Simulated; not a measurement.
# Sb4F12, r2SCAN: a self-consistent calculation at fixed positions

Program: an electronic-structure code (development build), plane waves with its own PAW datasets. The cell is a slab in vacuum. It was generated, and needn't be a real material.

## Input

Lengths are in Å, energies in eV and positions fractional. Keys for the starting density, mixing and convergence are left out.

```yaml
crystal:
  lattice:
    - [4.321487, 0.0, 0.0]
    - [0.013882, -7.049939, 0.0]
    - [0.0, 0.0, 24.25991038]
  atoms:
    - { symbol: Sb, position: [0.956986, 0.747195, 0.44579595] }
    - { symbol: Sb, position: [0.567445, 0.753954, 0.6071667] }
    - { symbol: Sb, position: [0.752173, 0.252682, 0.35037228] }
    - { symbol: Sb, position: [0.370459, 0.253901, 0.5151165] }
    - { symbol: F, position: [0.376613, 0.752051, 0.43123192] }
    - { symbol: F, position: [0.98951, 0.756796, 0.59438026] }
    - { symbol: F, position: [0.523497, 0.249373, 0.4145084] }
    - { symbol: F, position: [0.141543, 0.257005, 0.57728743] }
    - { symbol: F, position: [0.917539, 0.929336, 0.38927147] }
    - { symbol: F, position: [0.524831, 0.938982, 0.55300639] }
    - { symbol: F, position: [0.905076, 0.572114, 0.38994408] }
    - { symbol: F, position: [0.518492, 0.573679, 0.55326521] }
    - { symbol: F, position: [0.086962, 0.073092, 0.48462765] }
    - { symbol: F, position: [0.703355, 0.069141, 0.64764176] }
    - { symbol: F, position: [0.088732, 0.427106, 0.48576302] }
    - { symbol: F, position: [0.709689, 0.437942, 0.64962773] }
kpoints:
  mp_grid: { grid: [4, 3, 1], shift: [0.0, 0.0, 0.0] }
magnetization:
  spin_polarized: false
scf:
  occupations: { method: gaussian, width: 0.0354 }
  lower_state_search: "off"
hamiltonian:
  pseudopotentials: { kind: paw }
  xc: r2scan
efield:
  axis: 3
  dipole_correction: true
basis:
  ecutwfc: 500
```

## Result

- Free energy: -35708.2921 eV per cell, -2231.7683 eV per atom (its zero depends on the PAW datasets)
- Energy extrapolated to zero smearing: -35708.2890 eV per cell
- Valence electrons: 144
- k-points at the start of the run: 7
- Spin: not polarised

Electrons near each atom are the smooth valence density's integral over a sphere (radii in Å: Sb 1.40, F 0.96). The spheres may overlap, only waves up to 11 Å⁻¹ are summed, and the values aren't ionic charges.

| Atom | Electrons |
|---|---|
| Sb 1 | 13.73 |
| Sb 2 | 13.66 |
| Sb 3 | 13.05 |
| Sb 4 | 13.79 |
| F 5 | 6.82 |
| F 6 | 6.80 |
| F 7 | 6.79 |
| F 8 | 6.80 |
| F 9 | 6.79 |
| F 10 | 6.81 |
| F 11 | 6.82 |
| F 12 | 6.82 |
| F 13 | 6.79 |
| F 14 | 6.49 |
| F 15 | 6.82 |
| F 16 | 6.48 |

Long-wave Fourier components of the smooth valence density, as the integral over the cell of the density times exp(-iG·r), in electrons:

| h k l | d, Å | Re | Im |
|---|---|---|---|
| 0 0 1 | 24.260 | -119 | 0.13 |
| 0 0 2 | 12.130 | 61.0 | -0.47 |
| 0 0 3 | 8.087 | -3.09 | 0.50 |
| 0 1 0 | 7.050 | -0.19 | -0.49 |
| 0 1 1 | 6.770 | -8.24 | -1.79 |
| 0 1 -1 | 6.770 | 8.44 | -2.24 |
| 0 1 2 | 6.095 | 8.90 | 4.69 |
| 0 1 -2 | 6.095 | -8.90 | 5.55 |
| 0 0 4 | 6.065 | -27.0 | 0.36 |
| 0 1 3 | 5.314 | -0.24 | -0.15 |
| 0 1 -3 | 5.314 | 0.59 | -1.19 |
| 0 0 5 | 4.852 | 25.2 | -1.61 |
| 0 1 4 | 4.598 | -12.1 | -14.0 |
| 0 1 -4 | 4.598 | 10.8 | -13.3 |

This state isn't known to be the ground state.
